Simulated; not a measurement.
# Mo2Sn8, r2SCAN: a self-consistent calculation at fixed positions

Program: an electronic-structure code (development build), plane waves with its own PAW datasets. The cell is a known structure type with other elements put in, at an estimated volume. It was generated, and needn't be a real material.

## Input

Lengths are in Å, energies in eV and positions fractional. Keys for the starting density, mixing and convergence are left out.

```yaml
crystal:
  lattice:
    - [5.968129, 0.0, 0.0]
    - [2.984064, -6.256257, 0.0]
    - [2.304486, 0.0, -6.118023]
  atoms:
    - { symbol: Mo, position: [0.06241, 0.87518, 0.75] }
    - { symbol: Mo, position: [0.93759, 0.12482, 0.25] }
    - { symbol: Sn, position: [0.36236, 0.82282, 0.32203] }
    - { symbol: Sn, position: [0.81482, 0.82282, 0.17797] }
    - { symbol: Sn, position: [0.63764, 0.17718, 0.67797] }
    - { symbol: Sn, position: [0.18518, 0.17718, 0.82203] }
    - { symbol: Sn, position: [0.49503, 0.5577, 0.81004] }
    - { symbol: Sn, position: [0.94727, 0.5577, 0.68996] }
    - { symbol: Sn, position: [0.50497, 0.4423, 0.18996] }
    - { symbol: Sn, position: [0.05273, 0.4423, 0.31004] }
kpoints:
  mp_grid: { grid: [4, 3, 3], shift: [0.0, 0.0, 0.5] }
magnetization:
  spin_polarized: false
scf:
  occupations: { method: fermi_dirac }
  lower_state_search: "off"
hamiltonian:
  pseudopotentials: { kind: paw }
  xc: r2scan
basis:
  ecutwfc: 500
```

## Result

- Free energy: -58234.9577 eV per cell, -5823.4958 eV per atom (its zero depends on the PAW datasets)
- Energy extrapolated to zero smearing: -58234.8407 eV per cell
- Valence electrons: 140
- k-points at the start of the run: 19
- Spin: not polarised

Electrons near each atom are the smooth valence density's integral over a sphere (radii in Å: Mo 1.40, Sn 1.40). The spheres may overlap, only waves up to 11 Å⁻¹ are summed, and the values aren't ionic charges.

| Atom | Electrons |
|---|---|
| Mo 1 | 12.73 |
| Mo 2 | 12.73 |
| Sn 3 | 12.59 |
| Sn 4 | 12.59 |
| Sn 5 | 12.59 |
| Sn 6 | 12.59 |
| Sn 7 | 12.67 |
| Sn 8 | 12.67 |
| Sn 9 | 12.67 |
| Sn 10 | 12.67 |

Long-wave Fourier components of the smooth valence density, as its integral over the cell times exp(-iG·r), in electrons:

| h k l | d, Å | Re | Im |
|---|---|---|---|
| 0 1 0 | 6.256 | -6.63 | 0.00 |
| 1 0 0 | 5.100 | 13.9 | 0.00 |
| 1 1 0 | 5.100 | 13.9 | 0.00 |
| 1 0 1 | 4.739 | -0.21 | 0.00 |
| 1 1 1 | 4.739 | 0.21 | 0.00 |
| 0 1 1 | 4.374 | 5.29 | 0.00 |
| 0 1 -1 | 4.374 | -5.30 | 0.00 |
| 1 0 -1 | 3.414 | -9.01 | 0.00 |
| 1 1 -1 | 3.414 | 9.00 | 0.00 |
| 1 -1 0 | 3.342 | 9.73 | 0.00 |
| 1 2 0 | 3.342 | 9.73 | 0.00 |
| 1 -1 1 | 3.234 | 49.8 | 0.00 |
| 1 2 1 | 3.234 | -49.8 | 0.00 |
| 0 2 0 | 3.128 | 4.62 | 0.00 |

This state isn't known to be the ground state.
